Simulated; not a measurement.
# N8GeW2Rb, a composed functional: a self-consistent calculation at fixed positions

Program: an electronic-structure code (development build), plane waves with its own PAW datasets. The cell is a known structure type with other elements put in, at an estimated volume. It was generated, and needn't be a real material.

## Input

Lengths are in Å, energies in eV and positions fractional. Keys for the starting density, mixing and convergence are left out.

```yaml
crystal:
  lattice:
    - [5.765221, 0.0, 0.0]
    - [-2.882611, 4.99283, 0.0]
    - [0.0, 0.0, 7.500711]
  atoms:
    - { symbol: "N", position: [0.3333, 0.6667, 0.5] }
    - { symbol: "N", position: [0.6667, 0.3333, 0.5] }
    - { symbol: Ge, position: [0.0, 0.0, 0.0] }
    - { symbol: W, position: [0.3333, 0.6667, 0.244] }
    - { symbol: W, position: [0.6667, 0.3333, 0.756] }
    - { symbol: "N", position: [0.16, 0.84, 0.19] }
    - { symbol: "N", position: [0.16, 0.32, 0.19] }
    - { symbol: "N", position: [0.68, 0.84, 0.19] }
    - { symbol: "N", position: [0.84, 0.16, 0.81] }
    - { symbol: "N", position: [0.32, 0.16, 0.81] }
    - { symbol: "N", position: [0.84, 0.68, 0.81] }
    - { symbol: Rb, position: [0.0, 0.0, 0.5] }
kpoints:
  mp_grid: { grid: [4, 4, 3], shift: [0.0, 0.0, 0.5] }
magnetization:
  spin_polarized: false
scf:
  occupations: { method: fermi_dirac }
  lower_state_search: "off"
hamiltonian:
  pseudopotentials: { kind: paw }
  xc:
    exchange: { pbe: { weight: 1.0, kappa: 0.514, mu: 0.2429 } }
    correlation: lyp
total_charge: 1
basis:
  ecutwfc: 420
```

## Result

- Free energy: -31416.0608 eV per cell, -2618.0051 eV per atom (its zero depends on the PAW datasets)
- Energy extrapolated to zero smearing: -31415.8379 eV per cell
- Valence electrons: 90
- k-points at the start of the run: 17
- Spin: not polarised

Electrons near each atom are the smooth valence density's integral over a sphere (radii in Å: N 1.02, Ge 1.40, W 1.40, Rb 1.40). The spheres may overlap, only waves up to 11 Å⁻¹ are summed, and the values aren't ionic charges.

| Atom | Electrons |
|---|---|
| N 1 | 4.45 |
| N 2 | 4.45 |
| Ge 3 | 12.89 |
| W 4 | 13.94 |
| W 5 | 13.94 |
| N 6 | 4.82 |
| N 7 | 4.82 |
| N 8 | 4.82 |
| N 9 | 4.82 |
| N 10 | 4.82 |
| N 11 | 4.82 |
| Rb 12 | 7.49 |

Long-wave Fourier components of the smooth valence density, as its integral over the cell times exp(-iG·r), in electrons:

| h k l | d, Å | Re | Im |
|---|---|---|---|
| 0 0 1 | 7.501 | 7.02 | 0.00 |
| 0 1 0 | 4.993 | 8.95 | 0.00 |
| 1 0 0 | 4.993 | 8.95 | 0.00 |
| 1 -1 0 | 4.993 | 8.93 | 0.00 |
| 0 1 1 | 4.156 | 33.1 | 0.00 |
| 0 1 -1 | 4.156 | -11.6 | 0.00 |
| 1 0 1 | 4.156 | -11.6 | 0.00 |
| 1 0 -1 | 4.156 | 33.1 | 0.00 |
| 1 -1 1 | 4.156 | 33.1 | 0.00 |
| 1 -1 -1 | 4.156 | -11.5 | 0.00 |
| 0 0 2 | 3.750 | -11.5 | 0.00 |
| 0 1 2 | 2.999 | 19.1 | 0.00 |
| 0 1 -2 | 2.999 | 9.93 | 0.00 |
| 1 0 2 | 2.999 | 9.93 | 0.00 |

This state isn't known to be the ground state.
